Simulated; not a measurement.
# BrP, PBE: a self-consistent calculation at fixed positions

Program: an electronic-structure code (development build), plane waves with its own PAW datasets. The cell is a known structure type with other elements put in, at an estimated volume. It was generated, and needn't be a real material.

## Input

Lengths are in Å, energies in eV and positions fractional. Keys for the starting density, mixing and convergence are left out.

```yaml
crystal:
  lattice:
    - [0.0, 3.042202, 3.042202]
    - [3.042202, 0.0, 3.042202]
    - [3.042202, 3.042202, 0.0]
  atoms:
    - { symbol: Br, position: [0.0, 0.0, 0.0] }
    - { symbol: P, position: [0.25, 0.25, 0.25] }
kpoints:
  mp_grid: { grid: [5, 5, 5], shift: [0.0, 0.0, 0.0] }
magnetization:
  spin_polarized: false
scf:
  occupations: { method: fermi_dirac }
  lower_state_search: "off"
hamiltonian:
  pseudopotentials: { kind: paw }
  xc: pbe
basis:
  ecutwfc: 420
```

## Result

- Free energy: -3536.4788 eV per cell, -1768.2394 eV per atom (its zero depends on the PAW datasets)
- Energy extrapolated to zero smearing: -3536.4434 eV per cell
- Valence electrons: 12
- k-points at the start of the run: 10
- Spin: not polarised

Electrons near each atom are the smooth valence density's integral over a sphere (radii in Å: Br 1.40, P 1.39). The spheres may overlap, only waves up to 11 Å⁻¹ are summed, and the values aren't ionic charges.

| Atom | Electrons |
|---|---|
| Br 1 | 5.99 |
| P 2 | 4.07 |

Long-wave Fourier components of the smooth valence density, as its integral over the cell times exp(-iG·r), in electrons:

| h k l | d, Å | Re | Im |
|---|---|---|---|
| 0 0 1 | 3.513 | 3.54 | -2.26 |
| 0 1 0 | 3.513 | 3.54 | -2.26 |
| 1 0 0 | 3.513 | 3.54 | -2.26 |
| 1 1 1 | 3.513 | 3.54 | 2.26 |
| 0 1 1 | 3.042 | 1.10 | 0.00 |
| 1 0 1 | 3.042 | 1.10 | 0.00 |
| 1 1 0 | 3.042 | 1.10 | 0.00 |
| 0 1 -1 | 2.151 | 1.62 | 0.00 |
| 1 0 -1 | 2.151 | 1.62 | 0.00 |
| 1 1 2 | 2.151 | 1.62 | 0.00 |
| 1 2 1 | 2.151 | 1.62 | 0.00 |
| 1 -1 0 | 2.151 | 1.62 | 0.00 |
| 2 1 1 | 2.151 | 1.62 | 0.00 |
| 0 1 2 | 1.835 | 0.42 | 0.12 |

This state isn't known to be the ground state.
